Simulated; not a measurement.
# Rh2MnSn, PBEsol with spin-orbit coupling: a self-consistent calculation at fixed positions

Program: an electronic-structure code (development build), plane waves with its own PAW datasets. The cell is strained, with displaced atoms. It was generated, and needn't be a real material.

## Input

Lengths are in Å, energies in eV and positions fractional. Keys for the starting density, mixing and convergence are left out.

```yaml
crystal:
  lattice:
    - [-0.037313, 3.244212, 3.190635]
    - [3.184387, 0.004916, 3.148406]
    - [3.162609, 3.180205, 0.026694]
  atoms:
    - { symbol: Rh, position: [0.278299, 0.246393, 0.247125] }
    - { symbol: Rh, position: [0.742046, 0.748746, 0.75435] }
    - { symbol: Mn, position: [0.983585, 0.005636, 0.017474] }
    - { symbol: Sn, position: [0.516901, 0.471796, 0.506587] }
kpoints:
  mp_grid: { grid: [5, 5, 5], shift: [0.5, 0.0, 0.0] }
magnetization:
  noncollinear: true
  spin_orbit: true
scf:
  occupations: { method: fermi_dirac }
hamiltonian:
  pseudopotentials: { kind: paw_fr }
  xc: pbesol
basis:
  ecutwfc: 420
```

## Result

- Free energy: -22501.1893 eV per cell, -5625.2973 eV per atom (its zero depends on the PAW datasets)
- Energy extrapolated to zero smearing: -22500.9920 eV per cell
- Valence electrons: 63
- k-points at the start of the run: 63
- Spin: spinor wavefunctions, with every site's spin moment under 0.01 μB

Electrons near each atom are the smooth valence density's integral over a sphere (radii in Å: Rh 1.40, Mn 1.40, Sn 1.40). The spheres may overlap, only waves up to 11 Å⁻¹ are summed, and the values aren't ionic charges.

| Atom | Electrons |
|---|---|
| Rh 1 | 16.23 |
| Rh 2 | 16.23 |
| Mn 3 | 14.32 |
| Sn 4 | 12.43 |

Long-wave Fourier components of the smooth valence density, as its integral over the cell times exp(-iG·r), in electrons:

| h k l | d, Å | Re | Im |
|---|---|---|---|
| 1 0 0 | 3.734 | -0.79 | 2.40 |
| 1 1 1 | 3.676 | 4.17 | -0.88 |
| 0 1 0 | 3.668 | 2.42 | -2.08 |
| 0 0 1 | 3.635 | 2.61 | -0.88 |
| 1 0 1 | 3.209 | -3.14 | 0.20 |
| 0 1 1 | 3.192 | -3.36 | -0.64 |
| 1 1 0 | 3.156 | -3.02 | 2.43 |
| 1 -1 0 | 2.284 | 30.1 | -1.80 |
| 2 1 1 | 2.275 | 30.0 | -1.78 |
| 1 0 -1 | 2.249 | 29.7 | 0.45 |
| 1 1 2 | 2.242 | 29.8 | -2.23 |
| 1 2 1 | 2.239 | 29.7 | -0.01 |
| 0 1 -1 | 2.226 | 29.5 | 2.21 |
| 2 0 1 | 1.954 | 4.96 | 1.64 |

A later search on this cell and these settings reached a state 465 meV per atom lower, so the state above isn't the ground state.
